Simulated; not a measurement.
# Mn3Rh3As3, PBE: a self-consistent calculation at fixed positions

Program: an electronic-structure code (development build), plane waves with its own PAW datasets. The cell is strained, with displaced atoms. It was generated, and needn't be a real material.

## Input

Lengths are in Å, energies in eV and positions fractional. Keys for the starting density, mixing and convergence are left out.

```yaml
crystal:
  lattice:
    - [6.433207, -0.219015, -0.065343]
    - [-3.406276, 5.46679, 0.128576]
    - [-0.03744, 0.063451, 3.583367]
  atoms:
    - { symbol: Mn, position: [0.571763, 0.02178, 0.437016] }
    - { symbol: Mn, position: [0.419524, 0.413069, 0.552372] }
    - { symbol: Mn, position: [0.004893, 0.60421, 0.536741] }
    - { symbol: Rh, position: [0.263513, 0.98781, 0.954868] }
    - { symbol: Rh, position: [0.734373, 0.759182, 0.03461] }
    - { symbol: Rh, position: [0.008899, 0.261348, 0.070849] }
    - { symbol: As, position: [0.975207, 0.959972, 0.52799] }
    - { symbol: As, position: [0.346401, 0.687519, 0.979029] }
    - { symbol: As, position: [0.668052, 0.320526, 0.0063] }
kpoints:
  mp_grid: { grid: [4, 4, 5], shift: [0.5, 0.0, 0.0] }
magnetization:
  spin_polarized: true
  magnetic_field: -2.32
scf:
  occupations: { method: gaussian, width: 0.1751 }
hamiltonian:
  pseudopotentials: { kind: paw }
  xc: pbe
basis:
  ecutwfc: 420
```

## Result

- Free energy: -45474.2045 eV per cell, -5052.6894 eV per atom (its zero depends on the PAW datasets)
- Energy extrapolated to zero smearing: -45474.1750 eV per cell
- Valence electrons: 141
- k-points at the start of the run: 40
- Spin: collinear
- Total spin moment of the cell: about -9.6 μB

Electrons near each atom are the smooth valence density's integral over a sphere (radii in Å: Mn 1.40, Rh 1.40, As 1.40). The spheres may overlap, only waves up to 11 Å⁻¹ are summed, and the values aren't ionic charges. The spin moments are the program's own, from other spheres that don't overlap.

| Atom | Electrons | Spin moment, μB |
|---|---|---|
| Mn 1 | 14.78 | -2.79 |
| Mn 2 | 14.36 | -3.41 |
| Mn 3 | 14.57 | -2.93 |
| Rh 4 | 16.93 | -0.11 |
| Rh 5 | 16.95 | -0.03 |
| Rh 6 | 16.59 | -0.03 |
| As 7 | 15.06 | 0.04 |
| As 8 | 14.88 | 0.06 |
| As 9 | 14.79 | 0.07 |

Long-wave Fourier components of the smooth valence density, as the integral over the cell of the density times exp(-iG·r), in electrons:

| h k l | d, Å | Re | Im |
|---|---|---|---|
| 1 -1 0 | 5.679 | 0.17 | -2.67 |
| 0 1 0 | 5.345 | 7.71 | 3.99 |
| 1 0 0 | 5.344 | 0.72 | 0.75 |
| 0 0 1 | 3.581 | 13.3 | 0.39 |
| 1 -2 0 | 3.211 | 2.31 | -8.34 |
| 2 -1 0 | 3.210 | 7.14 | 6.00 |
| 1 -1 -1 | 3.078 | -14.7 | 1.84 |
| 1 1 0 | 3.029 | 5.26 | 2.07 |
| 0 1 1 | 3.024 | -5.44 | -4.71 |
| 1 -1 1 | 2.983 | 4.56 | 9.45 |
| 1 0 1 | 2.977 | 4.12 | -0.81 |
| 1 0 -1 | 2.973 | -15.2 | -0.07 |
| 0 1 -1 | 2.929 | 4.14 | 3.69 |
| 2 -2 0 | 2.840 | 13.3 | 7.40 |

This state isn't known to be the ground state.
